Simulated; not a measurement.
# HgAg2I4, a composed functional: a self-consistent calculation at fixed positions

Program: an electronic-structure code (development build), plane waves with its own PAW datasets. The cell matches entry 1509816 of the Crystallography Open Database, at 1.042 times its volume per atom.

## Input

Lengths are in Å, energies in eV and positions fractional. Keys for the starting density, mixing and convergence are left out.

```yaml
crystal:
  lattice:
    - [-3.2018275, 3.2018275, 6.40314815]
    - [3.2018275, -3.2018275, 6.40314815]
    - [3.2018275, 3.2018275, -6.40314815]
  atoms:
    - { symbol: Hg, position: [0.0, 0.0, 0.0] }
    - { symbol: Ag, position: [0.5, 0.5, 0.0] }
    - { symbol: I, position: [0.37, 0.39, 0.5] }
    - { symbol: I, position: [0.61, 0.11, 0.98] }
    - { symbol: I, position: [0.89, 0.87, 0.5] }
    - { symbol: I, position: [0.13, 0.63, 0.02] }
    - { symbol: Ag, position: [0.75, 0.25, 0.5] }
kpoints:
  mp_grid: { grid: [3, 3, 4], shift: [0.0, 0.0, 0.0] }
magnetization:
  spin_polarized: false
scf:
  occupations: { method: tetrahedron }
  lower_state_search: "off"
hamiltonian:
  pseudopotentials: { kind: paw }
  xc: { exchange: { rpbe: 0.85, b88: 0.15 }, correlation: pbe }
basis:
  ecutwfc: 420
```

## Result

- Free energy: -59130.2697 eV per cell, -8447.1814 eV per atom (its zero depends on the PAW datasets)
- Valence electrons: 126
- k-points at the start of the run: 19
- Spin: not polarised

Electrons near each atom are the smooth valence density's integral over a sphere (radii in Å: Hg 1.40, Ag 1.40, I 1.40). The spheres may overlap, only waves up to 11 Å⁻¹ are summed, and the values aren't ionic charges.

| Atom | Electrons |
|---|---|
| Hg 1 | 18.56 |
| Ag 2 | 18.01 |
| I 3 | 15.12 |
| I 4 | 15.12 |
| I 5 | 15.12 |
| I 6 | 15.12 |
| Ag 7 | 18.02 |

Long-wave Fourier components of the smooth valence density, as its integral over the cell times exp(-iG·r), in electrons:

| h k l | d, Å | Re | Im |
|---|---|---|---|
| 1 1 -1 | 6.403 | 14.0 | 0.00 |
| 1 0 -1 | 5.728 | 0.48 | -14.1 |
| 0 1 0 | 5.728 | 0.48 | -14.1 |
| 0 1 -1 | 5.728 | 0.48 | 14.1 |
| 1 0 0 | 5.728 | 0.48 | 14.1 |
| 0 0 1 | 4.528 | 15.6 | 0.00 |
| 1 -1 0 | 4.528 | 15.6 | 0.00 |
| 0 2 -1 | 3.697 | 43.2 | -47.0 |
| 1 1 -2 | 3.697 | 43.2 | 47.0 |
| 2 0 -1 | 3.697 | 43.2 | -47.0 |
| 1 1 0 | 3.697 | 43.2 | 47.0 |
| 2 1 -2 | 3.552 | -0.03 | 15.8 |
| 1 2 -2 | 3.552 | -0.03 | -15.8 |
| 1 2 -1 | 3.552 | -0.03 | 15.8 |

This state isn't known to be the ground state.
